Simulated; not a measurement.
# Ge4Te4O2, r2SCAN: a self-consistent calculation at fixed positions

Program: an electronic-structure code (development build), plane waves with its own PAW datasets. The cell is a known structure type with other elements put in, at an estimated volume. It was generated, and needn't be a real material.

## Input

Lengths are in Å, energies in eV and positions fractional. Keys for the starting density, mixing and convergence are left out.

```yaml
crystal:
  lattice:
    - [5.629121, 3.472644, 0.0]
    - [5.629121, -3.472644, 0.0]
    - [0.0, 0.0, -6.165517]
  atoms:
    - { symbol: Ge, position: [0.32, 0.03, 0.649] }
    - { symbol: Ge, position: [0.68, 0.97, 0.149] }
    - { symbol: Ge, position: [0.97, 0.68, 0.649] }
    - { symbol: Ge, position: [0.03, 0.32, 0.149] }
    - { symbol: Te, position: [0.342, 0.062, 0.303] }
    - { symbol: Te, position: [0.658, 0.938, 0.803] }
    - { symbol: Te, position: [0.938, 0.658, 0.303] }
    - { symbol: Te, position: [0.062, 0.342, 0.803] }
    - { symbol: O, position: [0.268, 0.732, 0.77] }
    - { symbol: O, position: [0.732, 0.268, 0.27] }
kpoints:
  mp_grid: { grid: [3, 3, 3], shift: [0.5, 0.5, 0.0] }
magnetization:
  spin_polarized: false
scf:
  occupations: { method: cold, width: 0.0273 }
  lower_state_search: "off"
hamiltonian:
  pseudopotentials: { kind: paw }
  xc: r2scan
basis:
  ecutwfc: 500
```

## Result

- Free energy: -46302.2634 eV per cell, -4630.2263 eV per atom (its zero depends on the PAW datasets)
- Energy extrapolated to zero smearing: -46302.2639 eV per cell
- Valence electrons: 132
- k-points at the start of the run: 8
- Spin: not polarised

Electrons near each atom are the smooth valence density's integral over a sphere (radii in Å: Ge 1.40, Te 1.40, O 0.95). The spheres may overlap, only waves up to 11 Å⁻¹ are summed, and the values aren't ionic charges.

| Atom | Electrons |
|---|---|
| Ge 1 | 13.98 |
| Ge 2 | 13.98 |
| Ge 3 | 13.98 |
| Ge 4 | 13.98 |
| Te 5 | 14.85 |
| Te 6 | 14.85 |
| Te 7 | 14.85 |
| Te 8 | 14.85 |
| O 9 | 5.39 |
| O 10 | 5.39 |

Long-wave Fourier components of the smooth valence density, as its integral over the cell times exp(-iG·r), in electrons:

| h k l | d, Å | Re | Im |
|---|---|---|---|
| 1 0 0 | 5.911 | 22.7 | 0.00 |
| 0 1 0 | 5.911 | 22.7 | 0.00 |
| 1 1 0 | 5.629 | -61.2 | 0.00 |
| 0 1 1 | 4.267 | -13.2 | -11.8 |
| 0 1 -1 | 4.267 | 13.2 | -11.8 |
| 1 0 1 | 4.267 | 13.2 | 11.8 |
| 1 0 -1 | 4.267 | -13.2 | 11.8 |
| 1 -1 0 | 3.473 | -27.7 | 0.00 |
| 1 2 0 | 3.302 | -46.1 | 0.00 |
| 2 1 0 | 3.302 | -46.1 | 0.00 |
| 0 0 2 | 3.083 | -50.7 | -11.4 |
| 1 -1 1 | 3.026 | -6.86 | 34.8 |
| 1 -1 -1 | 3.026 | 6.86 | 34.8 |
| 2 0 0 | 2.955 | 2.68 | 0.00 |

This state isn't known to be the ground state.
